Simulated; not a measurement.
# HoZn12, a composed functional +U: a self-consistent calculation at fixed positions

Program: an electronic-structure code (development build), plane waves with its own PAW datasets. The cell is a known structure type with other elements put in, then strained and with its atoms displaced. It was generated, and needn't be a real material.

## Input

Lengths are in Å, energies in eV and positions fractional. Keys for the starting density, mixing and convergence are left out.

```yaml
crystal:
  lattice:
    - [-0.012132, -0.023676, 5.205833]
    - [4.419606, -4.47076, 2.61275]
    - [4.378273, 4.417295, -2.633418]
  atoms:
    - { symbol: Ho, position: [0.034069, 0.988709, 0.005576] }
    - { symbol: Zn, position: [0.502877, 0.018169, 0.530364] }
    - { symbol: Zn, position: [0.49265, 0.501442, 0.998957] }
    - { symbol: Zn, position: [0.962165, 0.010272, 0.472211] }
    - { symbol: Zn, position: [0.993182, 0.49934, 0.009207] }
    - { symbol: Zn, position: [0.506437, 0.781662, 0.797928] }
    - { symbol: Zn, position: [0.265347, 0.242799, 0.770322] }
    - { symbol: Zn, position: [0.513728, 0.202244, 0.223585] }
    - { symbol: Zn, position: [0.728337, 0.776743, 0.21953] }
    - { symbol: Zn, position: [0.98712, 0.339363, 0.354643] }
    - { symbol: Zn, position: [0.405063, 0.613673, 0.373756] }
    - { symbol: Zn, position: [0.021614, 0.628513, 0.653202] }
    - { symbol: Zn, position: [0.641224, 0.351936, 0.638587] }
kpoints:
  mp_grid: { grid: [4, 3, 3], shift: [0.0, 0.0, 0.5] }
magnetization:
  spin_polarized: false
scf:
  occupations: { method: methfessel_paxton, width: 0.0351 }
hamiltonian:
  pseudopotentials: { kind: paw }
  xc: { exchange: r2scan, correlation: pbesol }
  hubbard:
    projectors: all-electron-ortho-atomic
    sites: [{ species: Ho, l: f, u_eff: 3.05 }]
basis:
  ecutwfc: 500
```

## Result

- Free energy: -51306.5930 eV per cell, -3946.6610 eV per atom (its zero depends on the PAW datasets)
- Energy extrapolated to zero smearing: -51306.5930 eV per cell
- Valence electrons: 165
- k-points at the start of the run: 19
- Spin: not polarised

Electrons near each atom are the smooth valence density's integral over a sphere (radii in Å: Ho 1.40, Zn 1.40). The spheres may overlap, only waves up to 11 Å⁻¹ are summed, and the values aren't ionic charges.

| Atom | Electrons |
|---|---|
| Ho 1 | 18.81 |
| Zn 2 | 11.47 |
| Zn 3 | 11.55 |
| Zn 4 | 11.53 |
| Zn 5 | 11.50 |
| Zn 6 | 11.35 |
| Zn 7 | 11.48 |
| Zn 8 | 11.47 |
| Zn 9 | 11.43 |
| Zn 10 | 11.37 |
| Zn 11 | 11.27 |
| Zn 12 | 11.31 |
| Zn 13 | 11.40 |

Eigenvalues of the Hubbard occupation matrices (for one spin):

- Ho 1 4f: 0.01 0.21 1.00 1.00 1.00 1.00 1.00

Long-wave Fourier components of the smooth valence density, as its integral over the cell times exp(-iG·r), in electrons:

| h k l | d, Å | Re | Im |
|---|---|---|---|
| 0 1 0 | 6.282 | -2.02 | -3.40 |
| 0 0 1 | 6.206 | -0.22 | -0.38 |
| 1 1 -1 | 4.507 | 1.22 | -0.90 |
| 1 0 -1 | 4.489 | -2.57 | -3.15 |
| 1 0 0 | 4.471 | -1.02 | 1.78 |
| 1 1 0 | 4.471 | 1.35 | -0.05 |
| 0 1 -1 | 4.432 | -4.31 | 9.36 |
| 0 1 1 | 4.399 | -6.09 | 3.75 |
| 1 2 -1 | 3.170 | 14.2 | -4.59 |
| 1 1 -2 | 3.157 | 12.2 | -9.69 |
| 1 -1 -1 | 3.152 | 11.8 | -0.20 |
| 1 -1 0 | 3.151 | 13.3 | 1.44 |
| 1 2 0 | 3.151 | 11.1 | 1.22 |
| 1 0 -2 | 3.145 | 12.0 | -3.09 |

This state isn't known to be the ground state.
